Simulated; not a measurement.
# Cs2InNaF6, PBE: a self-consistent calculation at fixed positions

Program: an electronic-structure code (development build), plane waves with its own PAW datasets. The cell is strained, with displaced atoms. It was generated, and needn't be a real material.

## Input

Lengths are in Å, energies in eV and positions fractional. Keys for the starting density, mixing and convergence are left out.

```yaml
crystal:
  lattice:
    - [-0.220988, 4.369195, 4.399057]
    - [4.048115, -0.077394, 4.255463]
    - [4.131879, 4.309365, -0.161158]
  atoms:
    - { symbol: Cs, position: [0.250428, 0.27777, 0.246375] }
    - { symbol: Cs, position: [0.755324, 0.732714, 0.77975] }
    - { symbol: In, position: [0.992483, 0.010859, 0.995492] }
    - { symbol: Na, position: [0.484231, 0.526758, 0.486035] }
    - { symbol: F, position: [0.751155, 0.181435, 0.231667] }
    - { symbol: F, position: [0.228113, 0.807588, 0.204333] }
    - { symbol: F, position: [0.230758, 0.756235, 0.793561] }
    - { symbol: F, position: [0.745004, 0.243367, 0.787142] }
    - { symbol: F, position: [0.215508, 0.228666, 0.792274] }
    - { symbol: F, position: [0.759885, 0.772263, 0.19808] }
kpoints:
  mp_grid: { grid: [4, 4, 4], shift: [0.5, 0.0, 0.5] }
magnetization:
  spin_polarized: false
scf:
  occupations: { method: fermi_dirac }
  lower_state_search: "off"
hamiltonian:
  pseudopotentials: { kind: paw }
  xc: pbe
basis:
  ecutwfc: 420
```

## Result

- Free energy: -23283.6979 eV per cell, -2328.3698 eV per atom (its zero depends on the PAW datasets)
- Energy extrapolated to zero smearing: -23283.6979 eV per cell
- Valence electrons: 82
- k-points at the start of the run: 32
- Spin: not polarised

Electrons near each atom are the smooth valence density's integral over a sphere (radii in Å: Cs 1.40, In 1.40, Na 1.40, F 0.96). The spheres may overlap, only waves up to 11 Å⁻¹ are summed, and the values aren't ionic charges.

| Atom | Electrons |
|---|---|
| Cs 1 | 6.74 |
| Cs 2 | 6.75 |
| In 3 | 12.86 |
| Na 4 | 8.30 |
| F 5 | 6.87 |
| F 6 | 6.78 |
| F 7 | 6.78 |
| F 8 | 6.75 |
| F 9 | 6.77 |
| F 10 | 6.75 |

Long-wave Fourier components of the smooth valence density, as its integral over the cell times exp(-iG·r), in electrons:

| h k l | d, Å | Re | Im |
|---|---|---|---|
| 1 0 0 | 5.160 | 6.02 | -0.03 |
| 0 0 1 | 5.063 | 13.4 | -0.47 |
| 0 1 0 | 4.933 | 8.14 | 0.86 |
| 1 1 1 | 4.814 | 8.28 | 0.64 |
| 1 1 0 | 4.399 | 19.2 | 1.07 |
| 1 0 1 | 4.376 | 19.7 | 2.86 |
| 0 1 1 | 4.191 | 20.4 | -2.50 |
| 1 0 -1 | 3.148 | 11.1 | -0.70 |
| 0 1 -1 | 3.111 | 11.1 | 3.14 |
| 2 1 1 | 3.094 | 9.05 | 0.29 |
| 1 -1 0 | 3.077 | 10.4 | 2.51 |
| 1 1 2 | 2.979 | 10.7 | 0.48 |
| 1 2 1 | 2.933 | 10.9 | -9.01 |
| 2 1 0 | 2.698 | -5.18 | -1.02 |

This state isn't known to be the ground state.
